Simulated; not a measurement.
# Ho4In2Sb4, PBEsol: a self-consistent calculation at fixed positions

Program: an electronic-structure code (development build), plane waves with its own PAW datasets. The cell is a known structure type with other elements put in, at an estimated volume. It was generated, and needn't be a real material.

## Input

Lengths are in Å, energies in eV and positions fractional. Keys for the starting density, mixing and convergence are left out.

```yaml
crystal:
  lattice:
    - [7.618484, 0.0, 0.0]
    - [0.0, 7.618484, 0.0]
    - [0.0, 0.0, 4.367824]
  atoms:
    - { symbol: Ho, position: [0.17773, 0.67773, 0.5] }
    - { symbol: Ho, position: [0.32227, 0.17773, 0.5] }
    - { symbol: Ho, position: [0.82227, 0.32227, 0.5] }
    - { symbol: Ho, position: [0.67773, 0.82227, 0.5] }
    - { symbol: In, position: [0.0, 0.0, 0.0] }
    - { symbol: In, position: [0.5, 0.5, 0.0] }
    - { symbol: Sb, position: [0.37749, 0.87749, 0.0] }
    - { symbol: Sb, position: [0.12251, 0.37749, 0.0] }
    - { symbol: Sb, position: [0.62251, 0.12251, 0.0] }
    - { symbol: Sb, position: [0.87749, 0.62251, 0.0] }
kpoints:
  mp_grid: { grid: [3, 3, 4], shift: [0.5, 0.5, 0.5] }
magnetization:
  spin_polarized: false
scf:
  occupations: { method: fermi_dirac }
  lower_state_search: "off"
hamiltonian:
  pseudopotentials: { kind: paw }
  xc: pbesol
basis:
  ecutwfc: 420
```

## Result

- Free energy: -81513.4666 eV per cell, -8151.3467 eV per atom (its zero depends on the PAW datasets)
- Energy extrapolated to zero smearing: -81512.1225 eV per cell
- Valence electrons: 170
- k-points at the start of the run: 6
- Spin: not polarised

Electrons near each atom are the smooth valence density's integral over a sphere (radii in Å: Ho 1.40, In 1.40, Sb 1.40). The spheres may overlap, only waves up to 11 Å⁻¹ are summed, and the values aren't ionic charges.

| Atom | Electrons |
|---|---|
| Ho 1 | 19.01 |
| Ho 2 | 19.01 |
| Ho 3 | 19.01 |
| Ho 4 | 19.01 |
| In 5 | 11.49 |
| In 6 | 11.49 |
| Sb 7 | 13.37 |
| Sb 8 | 13.37 |
| Sb 9 | 13.37 |
| Sb 10 | 13.37 |

Long-wave Fourier components of the smooth valence density, as its integral over the cell times exp(-iG·r), in electrons:

| h k l | d, Å | Re | Im |
|---|---|---|---|
| 1 1 0 | 5.387 | -17.9 | 0.00 |
| 1 -1 0 | 5.387 | -17.9 | 0.00 |
| 0 0 1 | 4.368 | -1.40 | 0.00 |
| 0 2 0 | 3.809 | -19.0 | 0.00 |
| 2 0 0 | 3.809 | -19.0 | 0.00 |
| 1 2 0 | 3.407 | -14.3 | 0.00 |
| 1 -2 0 | 3.407 | 14.3 | 0.00 |
| 2 1 0 | 3.407 | 14.3 | 0.00 |
| 2 -1 0 | 3.407 | -14.3 | 0.00 |
| 1 1 1 | 3.393 | 7.82 | 0.00 |
| 1 1 -1 | 3.393 | 7.82 | 0.00 |
| 1 -1 1 | 3.393 | 7.82 | 0.00 |
| 1 -1 -1 | 3.393 | 7.82 | 0.00 |
| 0 2 1 | 2.871 | 47.9 | 0.00 |

This state isn't known to be the ground state.
